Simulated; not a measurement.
# O8Mo2Cd2, r2SCAN: a self-consistent calculation at fixed positions

Program: an electronic-structure code (development build), plane waves with its own PAW datasets. The cell is a known structure type with other elements put in, at an estimated volume. It was generated, and needn't be a real material.

## Input

Lengths are in Å, energies in eV and positions fractional. Keys for the starting density, mixing and convergence are left out.

```yaml
crystal:
  lattice:
    - [0.0, 5.991083, 0.0]
    - [5.581454, -2.995542, 0.0]
    - [1.932602, 0.0, -4.719203]
  atoms:
    - { symbol: O, position: [0.1888, 0.1964, 0.968] }
    - { symbol: O, position: [0.9924, 0.8036, 0.532] }
    - { symbol: O, position: [0.8112, 0.8036, 0.032] }
    - { symbol: O, position: [0.0076, 0.1964, 0.468] }
    - { symbol: O, position: [0.4782, 0.2282, 0.5312] }
    - { symbol: O, position: [0.25, 0.7718, 0.9688] }
    - { symbol: O, position: [0.5218, 0.7718, 0.4688] }
    - { symbol: O, position: [0.75, 0.2282, 0.0312] }
    - { symbol: Mo, position: [0.18801, 0.0, 0.75] }
    - { symbol: Mo, position: [0.81199, 0.0, 0.25] }
    - { symbol: Cd, position: [0.5, 0.5, 0.0] }
    - { symbol: Cd, position: [0.0, 0.5, 0.5] }
kpoints:
  mp_grid: { grid: [4, 4, 4], shift: [0.0, 0.0, 0.5] }
magnetization:
  spin_polarized: false
scf:
  occupations: { method: fermi_dirac }
  lower_state_search: "off"
hamiltonian:
  pseudopotentials: { kind: paw }
  xc: r2scan
basis:
  ecutwfc: 500
```

## Result

- Free energy: -31021.4098 eV per cell, -2585.1175 eV per atom (its zero depends on the PAW datasets)
- Energy extrapolated to zero smearing: -31021.4098 eV per cell
- Valence electrons: 116
- k-points at the start of the run: 20
- Spin: not polarised

Electrons near each atom are the smooth valence density's integral over a sphere (radii in Å: O 0.95, Mo 1.40, Cd 1.40). The spheres may overlap, only waves up to 11 Å⁻¹ are summed, and the values aren't ionic charges.

| Atom | Electrons |
|---|---|
| O 1 | 5.81 |
| O 2 | 5.81 |
| O 3 | 5.81 |
| O 4 | 5.81 |
| O 5 | 5.78 |
| O 6 | 5.78 |
| O 7 | 5.78 |
| O 8 | 5.78 |
| Mo 9 | 14.24 |
| Mo 10 | 14.24 |
| Cd 11 | 18.79 |
| Cd 12 | 18.79 |

Long-wave Fourier components of the smooth valence density, as the integral over the cell of the density times exp(-iG·r), in electrons:

| h k l | d, Å | Re | Im |
|---|---|---|---|
| 1 0 0 | 5.183 | 12.5 | 0.00 |
| 1 -1 0 | 5.183 | 12.5 | 0.00 |
| 0 1 0 | 5.165 | -2.06 | 0.00 |
| 1 0 1 | 3.875 | -6.05 | 0.00 |
| 1 -1 -1 | 3.875 | 6.05 | 0.00 |
| 1 0 -1 | 3.200 | -42.9 | 0.00 |
| 1 -1 1 | 3.200 | 42.9 | 0.00 |
| 1 1 1 | 3.009 | 40.7 | 0.00 |
| 1 -2 -1 | 3.009 | -40.7 | 0.00 |
| 2 -1 0 | 2.995 | -32.5 | 0.00 |
| 1 1 0 | 2.985 | 7.72 | 0.00 |
| 1 -2 0 | 2.985 | 7.72 | 0.00 |
| 2 0 0 | 2.591 | 17.0 | 0.00 |
| 2 -2 0 | 2.591 | 17.0 | 0.00 |

This state isn't known to be the ground state.
